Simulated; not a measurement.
# K2LiAlF6, PBE: a self-consistent calculation at fixed positions

Program: an electronic-structure code (development build), plane waves with its own PAW datasets. The cell is strained, with displaced atoms. It was generated, and needn't be a real material.

## Input

Lengths are in Å, energies in eV and positions fractional. Keys for the starting density, mixing and convergence are left out.

```yaml
crystal:
  lattice:
    - [0.054326, 3.91652, 3.899152]
    - [3.958415, 0.027588, 3.92589]
    - [3.964335, 3.949178, 0.021668]
  atoms:
    - { symbol: K, position: [0.25755, 0.234243, 0.246714] }
    - { symbol: K, position: [0.748575, 0.750555, 0.759507] }
    - { symbol: Li, position: [0.492841, 0.514092, 0.504579] }
    - { symbol: Al, position: [0.006247, 0.983496, 0.002503] }
    - { symbol: F, position: [0.7842, 0.217506, 0.228535] }
    - { symbol: F, position: [0.225061, 0.761053, 0.243235] }
    - { symbol: F, position: [0.247853, 0.761835, 0.766205] }
    - { symbol: F, position: [0.781608, 0.228822, 0.743085] }
    - { symbol: F, position: [0.226683, 0.225045, 0.77133] }
    - { symbol: F, position: [0.761803, 0.775389, 0.241362] }
kpoints:
  mp_grid: { grid: [4, 4, 4], shift: [0.5, 0.0, 0.0] }
magnetization:
  spin_polarized: false
scf:
  occupations: { method: fermi_dirac }
  lower_state_search: "off"
hamiltonian:
  pseudopotentials: { kind: paw }
  xc: pbe
basis:
  ecutwfc: 420
```

## Result

- Free energy: -8683.0311 eV per cell, -868.3031 eV per atom (its zero depends on the PAW datasets)
- Energy extrapolated to zero smearing: -8683.0311 eV per cell
- Valence electrons: 66
- k-points at the start of the run: 32
- Spin: not polarised

Electrons near each atom are the smooth valence density's integral over a sphere (radii in Å: K 1.40, Li 1.40, Al 1.40, F 0.96). The spheres may overlap, only waves up to 11 Å⁻¹ are summed, and the values aren't ionic charges.

| Atom | Electrons |
|---|---|
| K 1 | 7.88 |
| K 2 | 7.88 |
| Li 3 | 3.08 |
| Al 4 | 4.71 |
| F 5 | 6.78 |
| F 6 | 6.78 |
| F 7 | 6.78 |
| F 8 | 6.76 |
| F 9 | 6.78 |
| F 10 | 6.79 |

Long-wave Fourier components of the smooth valence density, as its integral over the cell times exp(-iG·r), in electrons:

| h k l | d, Å | Re | Im |
|---|---|---|---|
| 1 1 1 | 4.564 | 3.21 | 0.18 |
| 0 0 1 | 4.531 | 2.26 | 0.02 |
| 0 1 0 | 4.522 | 4.79 | 0.45 |
| 1 0 0 | 4.481 | 3.74 | -0.26 |
| 0 1 1 | 3.934 | 3.30 | -1.08 |
| 1 0 1 | 3.919 | 3.09 | -0.90 |
| 1 1 0 | 3.901 | 3.36 | -1.11 |
| 1 1 2 | 2.798 | 1.21 | -1.77 |
| 1 2 1 | 2.787 | 1.73 | 0.78 |
| 0 1 -1 | 2.767 | 1.18 | 0.80 |
| 2 1 1 | 2.763 | 1.50 | -2.07 |
| 1 -1 0 | 2.755 | 1.62 | 2.19 |
| 1 0 -1 | 2.753 | 1.19 | -0.11 |
| 1 2 2 | 2.387 | -2.03 | 0.00 |

This state isn't known to be the ground state.
